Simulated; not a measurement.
# YSi2Pt2, PBE: a self-consistent calculation at fixed positions

Program: an electronic-structure code (development build), plane waves with its own PAW datasets. The cell is strained, with displaced atoms. It was generated, and needn't be a real material.

## Input

Lengths are in Å, energies in eV and positions fractional. Keys for the starting density, mixing and convergence are left out.

```yaml
crystal:
  lattice:
    - [0.003827, 3.943514, 0.046895]
    - [4.009566, 0.003827, 0.003925]
    - [2.002067, 1.918365, -4.722942]
  atoms:
    - { symbol: "Y", position: [0.993242, 0.013568, 0.010803] }
    - { symbol: Si, position: [0.376612, 0.393311, 0.262412] }
    - { symbol: Si, position: [0.639832, 0.63903, 0.75346] }
    - { symbol: Pt, position: [0.745826, 0.231684, 0.514833] }
    - { symbol: Pt, position: [0.261964, 0.760743, 0.501761] }
kpoints:
  mp_grid: { grid: [5, 5, 4], shift: [0.0, 0.5, 0.0] }
magnetization:
  spin_polarized: false
scf:
  occupations: { method: fermi_dirac }
  lower_state_search: "off"
hamiltonian:
  pseudopotentials: { kind: paw }
  xc: pbe
basis:
  ecutwfc: 420
```

## Result

- Free energy: -30169.8779 eV per cell, -6033.9756 eV per atom (its zero depends on the PAW datasets)
- Energy extrapolated to zero smearing: -30169.8387 eV per cell
- Valence electrons: 55
- k-points at the start of the run: 51
- Spin: not polarised

Electrons near each atom are the smooth valence density's integral over a sphere (radii in Å: Y 1.40, Si 1.40, Pt 1.40). The spheres may overlap, only waves up to 11 Å⁻¹ are summed, and the values aren't ionic charges.

| Atom | Electrons |
|---|---|
| Y 1 | 9.03 |
| Si 2 | 4.46 |
| Si 3 | 4.49 |
| Pt 4 | 17.68 |
| Pt 5 | 17.67 |

Long-wave Fourier components of the smooth valence density, as its integral over the cell times exp(-iG·r), in electrons:

| h k l | d, Å | Re | Im |
|---|---|---|---|
| 0 0 1 | 4.747 | -21.2 | 0.98 |
| 0 1 0 | 3.696 | 6.33 | -0.25 |
| 0 1 1 | 3.691 | 2.80 | -0.60 |
| 1 0 0 | 3.672 | 2.82 | 0.44 |
| 1 0 1 | 3.611 | 4.21 | 0.07 |
| 1 1 1 | 2.814 | -13.8 | 0.13 |
| 1 -1 0 | 2.809 | -13.8 | 1.72 |
| 1 0 -1 | 2.497 | 6.58 | 0.50 |
| 0 1 -1 | 2.487 | 2.55 | -0.30 |
| 0 1 2 | 2.482 | 4.94 | -1.08 |
| 1 0 2 | 2.440 | 5.20 | -0.55 |
| 1 1 0 | 2.440 | 21.0 | -0.15 |
| 1 -1 -1 | 2.434 | 21.0 | 0.80 |
| 1 1 2 | 2.402 | 20.6 | -2.42 |

This state isn't known to be the ground state.
